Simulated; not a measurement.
# As2Sr2Au2, r2SCAN: a self-consistent calculation at fixed positions

Program: an electronic-structure code (development build), plane waves with its own PAW datasets. The cell is a known structure type with other elements put in, then strained and with its atoms displaced. It was generated, and needn't be a real material.

## Input

Lengths are in Å, energies in eV and positions fractional. Keys for the starting density, mixing and convergence are left out.

```yaml
crystal:
  lattice:
    - [4.323214, -0.004591, -0.004509]
    - [-2.165583, 3.7567, 0.001724]
    - [-0.008416, -0.001142, 8.095842]
  atoms:
    - { symbol: As, position: [0.352536, 0.70757, 0.233835] }
    - { symbol: As, position: [0.716188, 0.392789, 0.755771] }
    - { symbol: Sr, position: [0.045811, 0.020662, 0.030693] }
    - { symbol: Sr, position: [0.001958, 0.038637, 0.492823] }
    - { symbol: Au, position: [0.260532, 0.739925, 0.761723] }
    - { symbol: Au, position: [0.609653, 0.306728, 0.216118] }
kpoints:
  mp_grid: { grid: [5, 5, 3], shift: [0.5, 0.5, 0.0] }
magnetization:
  spin_polarized: false
scf:
  occupations: { method: cold, width: 0.0266 }
  lower_state_search: "off"
hamiltonian:
  pseudopotentials: { kind: paw }
  xc: r2scan
basis:
  ecutwfc: 500
```

## Result

- Free energy: -43169.1753 eV per cell, -7194.8626 eV per atom (its zero depends on the PAW datasets)
- Energy extrapolated to zero smearing: -43169.1753 eV per cell
- Valence electrons: 88
- k-points at the start of the run: 38
- Spin: not polarised

Electrons near each atom are the smooth valence density's integral over a sphere (radii in Å: As 1.40, Sr 1.40, Au 1.40). The spheres may overlap, only waves up to 11 Å⁻¹ are summed, and the values aren't ionic charges.

| Atom | Electrons |
|---|---|
| As 1 | 14.61 |
| As 2 | 14.87 |
| Sr 3 | 8.29 |
| Sr 4 | 8.07 |
| Au 5 | 18.38 |
| Au 6 | 18.27 |

Long-wave Fourier components of the smooth valence density, as the integral over the cell of the density times exp(-iG·r), in electrons:

| h k l | d, Å | Re | Im |
|---|---|---|---|
| 0 0 1 | 8.096 | 6.87 | -1.58 |
| 0 0 2 | 4.048 | -38.9 | -7.19 |
| 0 1 0 | 3.754 | -6.32 | 2.64 |
| 1 -1 0 | 3.750 | -19.0 | -12.1 |
| 1 0 0 | 3.743 | -9.54 | -4.72 |
| 0 1 -1 | 3.406 | 6.12 | 3.13 |
| 0 1 1 | 3.406 | -9.21 | -3.54 |
| 1 -1 -1 | 3.405 | -7.32 | 4.08 |
| 1 -1 1 | 3.401 | 2.00 | -12.1 |
| 1 0 -1 | 3.400 | -4.41 | -13.1 |
| 1 0 1 | 3.395 | -1.97 | 10.8 |
| 1 -1 -2 | 2.753 | 34.1 | 9.82 |
| 0 1 -2 | 2.753 | 25.4 | -6.21 |
| 0 1 2 | 2.752 | 18.1 | -5.76 |

This state isn't known to be the ground state.
